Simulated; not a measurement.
# Sc2Au2Si2, a composed functional: a self-consistent calculation at fixed positions

Program: an electronic-structure code (development build), plane waves with its own PAW datasets. The cell matches entry 1510292 of the Crystallography Open Database, at 1.014 times its volume per atom.

## Input

Lengths are in Å, energies in eV and positions fractional. Keys for the starting density, mixing and convergence are left out.

```yaml
crystal:
  lattice:
    - [4.231046, 0.0, 0.0]
    - [-2.115523, 3.664194, 0.0]
    - [0.0, 0.0, 6.833762]
  atoms:
    - { symbol: Sc, position: [0.0, 0.0, 0.5] }
    - { symbol: Au, position: [0.6667, 0.3333, 0.2158] }
    - { symbol: Au, position: [0.6666, 0.3333, 0.7842] }
    - { symbol: Sc, position: [0.0, 0.0, 0.0] }
    - { symbol: Si, position: [0.3333, 0.6667, 0.297] }
    - { symbol: Si, position: [0.3334, 0.6667, 0.703] }
kpoints:
  mp_grid: { grid: [5, 5, 3], shift: [0.0, 0.0, 0.0] }
magnetization:
  spin_polarized: false
scf:
  occupations: { method: fermi_dirac }
  lower_state_search: "off"
hamiltonian:
  pseudopotentials: { kind: paw }
  xc: { exchange: { slater: 0.7, b88: 0.3 }, correlation: lyp }
basis:
  ecutwfc: 420
```

## Result

- Free energy: -31168.2211 eV per cell, -5194.7035 eV per atom (its zero depends on the PAW datasets)
- Energy extrapolated to zero smearing: -31168.1960 eV per cell
- Valence electrons: 68
- k-points at the start of the run: 24
- Spin: not polarised

Electrons near each atom are the smooth valence density's integral over a sphere (radii in Å: Sc 1.40, Au 1.40, Si 1.40). The spheres may overlap, only waves up to 11 Å⁻¹ are summed, and the values aren't ionic charges.

| Atom | Electrons |
|---|---|
| Sc 1 | 9.63 |
| Au 2 | 18.12 |
| Au 3 | 18.12 |
| Sc 4 | 9.58 |
| Si 5 | 3.54 |
| Si 6 | 3.54 |

Long-wave Fourier components of the smooth valence density, as its integral over the cell times exp(-iG·r), in electrons:

| h k l | d, Å | Re | Im |
|---|---|---|---|
| 0 0 1 | 6.834 | 5.48 | 0.00 |
| 0 1 0 | 3.664 | -0.60 | -20.6 |
| 1 0 0 | 3.664 | -0.61 | 20.6 |
| 1 -1 0 | 3.664 | -0.61 | -20.6 |
| 0 0 2 | 3.417 | -12.0 | 0.00 |
| 0 1 1 | 3.229 | -2.27 | -5.28 |
| 0 1 -1 | 3.229 | -2.27 | -5.28 |
| 1 0 1 | 3.229 | -2.27 | 5.27 |
| 1 0 -1 | 3.229 | -2.27 | 5.28 |
| 1 -1 1 | 3.229 | -2.27 | -5.27 |
| 1 -1 -1 | 3.229 | -2.27 | -5.28 |
| 0 1 2 | 2.499 | 19.7 | 14.4 |
| 0 1 -2 | 2.499 | 19.7 | 14.4 |
| 1 0 2 | 2.499 | 19.7 | -14.4 |

This state isn't known to be the ground state.
